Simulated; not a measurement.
# ZnN2Cl2, PBE: a self-consistent calculation at fixed positions

Program: an electronic-structure code (development build), plane waves with its own PAW datasets. The cell is a known structure type with other elements put in, at an estimated volume. It was generated, and needn't be a real material.

## Input

Lengths are in Å, energies in eV and positions fractional. Keys for the starting density, mixing and convergence are left out.

```yaml
crystal:
  lattice:
    - [3.951864, 3.951864, 0.0]
    - [3.951864, -3.951864, 0.0]
    - [0.0, 0.0, -3.951864]
  atoms:
    - { symbol: Zn, position: [0.0, 0.0, 0.0] }
    - { symbol: "N", position: [0.25, 0.75, 0.0] }
    - { symbol: "N", position: [0.75, 0.25, 0.0] }
    - { symbol: Cl, position: [0.25, 0.25, 0.5] }
    - { symbol: Cl, position: [0.75, 0.75, 0.5] }
kpoints:
  mp_grid: { grid: [3, 3, 5], shift: [0.0, 0.0, 0.5] }
magnetization:
  spin_polarized: false
scf:
  occupations: { method: gaussian, width: 0.0946 }
  lower_state_search: "off"
hamiltonian:
  pseudopotentials: { kind: paw }
  xc: pbe
basis:
  ecutwfc: 420
```

## Result

- Free energy: -6235.0202 eV per cell, -1247.0040 eV per atom (its zero depends on the PAW datasets)
- Energy extrapolated to zero smearing: -6234.9800 eV per cell
- Valence electrons: 36
- k-points at the start of the run: 12
- Spin: not polarised

Electrons near each atom are the smooth valence density's integral over a sphere (radii in Å: Zn 1.40, N 1.02, Cl 1.28). The spheres may overlap, only waves up to 11 Å⁻¹ are summed, and the values aren't ionic charges.

| Atom | Electrons |
|---|---|
| Zn 1 | 11.30 |
| N 2 | 4.15 |
| N 3 | 4.15 |
| Cl 4 | 5.95 |
| Cl 5 | 5.95 |

Long-wave Fourier components of the smooth valence density, as its integral over the cell times exp(-iG·r), in electrons:

| h k l | d, Å | Re | Im |
|---|---|---|---|
| 0 1 0 | 5.589 | 10.4 | 0.00 |
| 1 0 0 | 5.589 | 10.4 | 0.00 |
| 0 0 1 | 3.952 | 7.80 | 0.00 |
| 1 1 0 | 3.952 | 7.81 | 0.00 |
| 1 -1 0 | 3.952 | 11.1 | 0.00 |
| 0 1 1 | 3.227 | 8.59 | 0.00 |
| 0 1 -1 | 3.227 | 8.59 | 0.00 |
| 1 0 1 | 3.227 | 8.59 | 0.00 |
| 1 0 -1 | 3.227 | 8.59 | 0.00 |
| 0 2 0 | 2.794 | -3.94 | 0.00 |
| 1 1 1 | 2.794 | 20.3 | 0.00 |
| 1 1 -1 | 2.794 | 20.3 | 0.00 |
| 1 -1 1 | 2.794 | -3.95 | 0.00 |
| 1 -1 -1 | 2.794 | -3.95 | 0.00 |

This state isn't known to be the ground state.
